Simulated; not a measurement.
# Mn2O4H2, PBE with spin-orbit coupling: a self-consistent calculation at fixed positions

Program: an electronic-structure code (development build), plane waves with its own PAW datasets. The cell is a known structure type with other elements put in, at an estimated volume. It was generated, and needn't be a real material.

## Input

Lengths are in Å, energies in eV and positions fractional. Keys for the starting density, mixing and convergence are left out.

```yaml
crystal:
  lattice:
    - [4.92281139, 0.0, 0.0]
    - [0.0, 4.35175635, 0.0]
    - [0.0, 0.0, 3.03245973]
  atoms:
    - { symbol: Mn, position: [0.0, 0.2617, 0.0], spin: 4.5, spin_axis: [-0.76792, 0.61617, -0.17503] }
    - { symbol: Mn, position: [0.5, 0.7383, 0.5], spin: 4.5, spin_axis: [-0.76792, 0.61617, -0.17503] }
    - { symbol: O, position: [0.3788, 0.4814, 0.0] }
    - { symbol: O, position: [0.8788, 0.5186, 0.5] }
    - { symbol: O, position: [0.6708, 0.0142, 0.0] }
    - { symbol: O, position: [0.1708, 0.9858, 0.5] }
    - { symbol: H, position: [0.5275, 0.211, 0.0] }
    - { symbol: H, position: [0.0275, 0.789, 0.5] }
kpoints:
  mp_grid: { grid: [4, 4, 6], shift: [0.5, 0.0, 0.0] }
magnetization:
  noncollinear: true
  spin_orbit: true
scf:
  occupations: { method: gaussian, width: 0.2866 }
hamiltonian:
  pseudopotentials: { kind: paw_fr }
  xc: pbe
basis:
  ecutwfc: 420
```

## Result

- Free energy: -10100.3733 eV per cell, -1262.5467 eV per atom (its zero depends on the PAW datasets)
- Energy extrapolated to zero smearing: -10100.3319 eV per cell
- Valence electrons: 56
- k-points at the start of the run: 96
- Spin: spinor wavefunctions
- Total spin moment of the cell: about (-1.3, 7.8, -0.1) μB

Electrons near each atom are the smooth valence density's integral over a sphere (radii in Å: Mn 1.40, O 0.95, H 0.66). The spheres may overlap, only waves up to 11 Å⁻¹ are summed, and the values aren't ionic charges. The spin moments are the program's own, under a smooth weight round each atom that overlaps its neighbours', so an atom can show some of a neighbour's spin and they needn't add up to the total.

| Atom | Electrons | Spin moment (x, y, z), μB |
|---|---|---|
| Mn 1 | 14.82 | -1.08, 3.35, -0.02 |
| Mn 2 | 14.82 | -0.07, 3.52, -0.04 |
| O 3 | 5.73 | -0.04, 0.47, 0.00 |
| O 4 | 5.73 | -0.12, 0.46, 0.00 |
| O 5 | 5.81 | -0.06, 0.40, 0.00 |
| O 6 | 5.81 | -0.07, 0.40, 0.00 |
| H 7 | 0.85 | -0.02, 0.13, 0.00 |
| H 8 | 0.85 | -0.02, 0.13, 0.00 |

Long-wave Fourier components of the smooth valence density, as its integral over the cell times exp(-iG·r), in electrons:

| h k l | d, Å | Re | Im |
|---|---|---|---|
| 0 1 0 | 4.352 | -1.46 | 0.00 |
| 1 1 0 | 3.260 | 0.19 | -19.1 |
| 1 -1 0 | 3.260 | -0.19 | 19.1 |
| 1 0 1 | 2.582 | 8.11 | 1.66 |
| 1 0 -1 | 2.582 | 8.11 | 1.66 |
| 0 1 1 | 2.488 | 0.00 | -20.5 |
| 0 1 -1 | 2.488 | 0.00 | -20.5 |
| 2 0 0 | 2.461 | 14.9 | 0.92 |
| 1 1 1 | 2.220 | 0.28 | 10.8 |
| 1 1 -1 | 2.220 | 0.28 | 10.8 |
| 1 -1 1 | 2.220 | 0.28 | 10.8 |
| 1 -1 -1 | 2.220 | 0.28 | 10.8 |
| 0 2 0 | 2.176 | -3.51 | 0.00 |
| 2 1 0 | 2.142 | -4.95 | -12.2 |

This state isn't known to be the ground state.
